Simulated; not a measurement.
# Mo4S8Al, PBE: a self-consistent calculation at fixed positions

Program: an electronic-structure code (development build), plane waves with its own PAW datasets. The cell is a slab in vacuum. It was generated, and needn't be a real material.

## Input

Lengths are in Å, energies in eV and positions fractional. Keys for the starting density, mixing and convergence are left out.

```yaml
crystal:
  lattice:
    - [6.788414, 0.0, 0.0]
    - [3.303234, 5.900451, 0.0]
    - [0.0, 0.0, 21.42463752]
  atoms:
    - { symbol: Mo, position: [0.418543, 0.471567, 0.40164256] }
    - { symbol: S, position: [0.773618, 0.768516, 0.4539275] }
    - { symbol: S, position: [0.21441, 0.792995, 0.46877744] }
    - { symbol: S, position: [0.736839, 0.25905, 0.45236616] }
    - { symbol: S, position: [0.88623, 0.914651, 0.58674533] }
    - { symbol: Al, position: [0.24653, 0.214856, 0.56774444] }
    - { symbol: S, position: [0.904686, 0.383476, 0.59833769] }
    - { symbol: S, position: [0.409617, 0.907433, 0.60549861] }
    - { symbol: S, position: [0.269037, 0.256585, 0.45521572] }
    - { symbol: S, position: [0.390727, 0.437101, 0.6076621] }
    - { symbol: Mo, position: [0.838891, 0.463889, 0.3923379] }
    - { symbol: Mo, position: [0.448811, 0.840191, 0.39958272] }
    - { symbol: Mo, position: [0.586133, 0.559689, 0.50861695] }
kpoints:
  mp_grid: { grid: [3, 3, 1], shift: [0.5, 0.5, 0.0] }
magnetization:
  spin_polarized: false
scf:
  occupations: { method: fermi_dirac }
hamiltonian:
  pseudopotentials: { kind: paw }
  xc: pbe
basis:
  ecutwfc: 420
```

## Result

- Free energy: -27573.1451 eV per cell, -2121.0112 eV per atom (its zero depends on the PAW datasets)
- Energy extrapolated to zero smearing: -27572.9179 eV per cell
- Valence electrons: 107
- k-points at the start of the run: 5
- Spin: not polarised

Electrons near each atom are the smooth valence density's integral over a sphere (radii in Å: Mo 1.40, S 1.32, Al 1.40). The spheres may overlap, only waves up to 11 Å⁻¹ are summed, and the values aren't ionic charges.

| Atom | Electrons |
|---|---|
| Mo 1 | 12.88 |
| S 2 | 5.46 |
| S 3 | 5.49 |
| S 4 | 5.94 |
| S 5 | 4.74 |
| Al 6 | 2.86 |
| S 7 | 5.20 |
| S 8 | 5.27 |
| S 9 | 5.35 |
| S 10 | 5.07 |
| Mo 11 | 12.79 |
| Mo 12 | 12.80 |
| Mo 13 | 12.75 |

Long-wave Fourier components of the smooth valence density, as its integral over the cell times exp(-iG·r), in electrons:

| h k l | d, Å | Re | Im |
|---|---|---|---|
| 0 0 1 | 21.425 | -91.4 | -15.0 |
| 0 0 2 | 10.712 | 52.4 | 24.6 |
| 0 0 3 | 7.141 | -8.25 | -26.0 |
| 1 0 0 | 5.923 | -24.7 | 5.08 |
| 0 1 0 | 5.901 | -25.8 | 7.64 |
| 1 1 0 | 5.845 | 8.70 | -23.1 |
| 1 0 1 | 5.709 | 23.3 | 2.50 |
| 1 0 -1 | 5.709 | 19.2 | -12.2 |
| 0 1 1 | 5.689 | 25.1 | 2.30 |
| 0 1 -1 | 5.689 | 18.7 | -16.1 |
| 1 1 1 | 5.639 | -16.0 | 18.4 |
| 1 1 -1 | 5.639 | -0.73 | 20.4 |
| 0 0 4 | 5.356 | -23.2 | 19.9 |
| 1 0 2 | 5.184 | -15.3 | -7.57 |

This state isn't known to be the ground state.
